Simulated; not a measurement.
# Hf3C3Sn3, r2SCAN: a self-consistent calculation at fixed positions

Program: an electronic-structure code (development build), plane waves with its own PAW datasets. The cell is a known structure type with other elements put in, at an estimated volume. It was generated, and needn't be a real material.

## Input

Lengths are in Å, energies in eV and positions fractional. Keys for the starting density, mixing and convergence are left out.

```yaml
crystal:
  lattice:
    - [3.271665, 5.666688, 0.0]
    - [-3.271665, 5.666688, 0.0]
    - [0.0, 0.0, 4.008967]
  atoms:
    - { symbol: Hf, position: [0.5618, 0.4382, 0.5] }
    - { symbol: Hf, position: [0.4382, 0.0, 0.5] }
    - { symbol: Hf, position: [0.0, 0.5618, 0.5] }
    - { symbol: C, position: [0.2434, 0.7566, 0.0] }
    - { symbol: C, position: [0.7566, 0.0, 0.0] }
    - { symbol: C, position: [0.0, 0.2434, 0.0] }
    - { symbol: Sn, position: [0.6667, 0.6666, 0.0] }
    - { symbol: Sn, position: [0.3333, 0.3334, 0.0] }
    - { symbol: Sn, position: [0.0, 0.0, 0.5] }
kpoints:
  mp_grid: { grid: [3, 3, 5], shift: [0.0, 0.0, 0.0] }
magnetization:
  spin_polarized: false
scf:
  occupations: { method: fermi_dirac }
  lower_state_search: "off"
hamiltonian:
  pseudopotentials: { kind: paw }
  xc: r2scan
basis:
  ecutwfc: 500
```

## Result

- Free energy: -66057.0594 eV per cell, -7339.6733 eV per atom (its zero depends on the PAW datasets)
- Energy extrapolated to zero smearing: -66056.9553 eV per cell
- Valence electrons: 132
- k-points at the start of the run: 12
- Spin: not polarised

Electrons near each atom are the smooth valence density's integral over a sphere (radii in Å: Hf 1.40, C 1.06, Sn 1.40). The spheres may overlap, only waves up to 11 Å⁻¹ are summed, and the values aren't ionic charges.

| Atom | Electrons |
|---|---|
| Hf 1 | 24.07 |
| Hf 2 | 24.07 |
| Hf 3 | 24.07 |
| C 4 | 3.31 |
| C 5 | 3.32 |
| C 6 | 3.31 |
| Sn 7 | 12.74 |
| Sn 8 | 12.74 |
| Sn 9 | 12.36 |

Long-wave Fourier components of the smooth valence density, as its integral over the cell times exp(-iG·r), in electrons:

| h k l | d, Å | Re | Im |
|---|---|---|---|
| 0 1 0 | 5.667 | -15.7 | 0.00 |
| 1 0 0 | 5.667 | -15.7 | 0.00 |
| 1 1 0 | 5.667 | -15.7 | 0.00 |
| 0 0 1 | 4.009 | -42.2 | 0.00 |
| 0 1 1 | 3.273 | 0.86 | 0.00 |
| 0 1 -1 | 3.273 | 0.86 | 0.00 |
| 1 0 1 | 3.273 | 0.87 | 0.00 |
| 1 0 -1 | 3.273 | 0.87 | 0.00 |
| 1 1 1 | 3.273 | 0.87 | 0.00 |
| 1 1 -1 | 3.273 | 0.87 | 0.00 |
| 1 -1 0 | 3.272 | 3.29 | -21.9 |
| 1 2 0 | 3.272 | 3.29 | -21.9 |
| 2 1 0 | 3.272 | 3.29 | 21.9 |
| 0 2 0 | 2.833 | 38.3 | 0.00 |

This state isn't known to be the ground state.
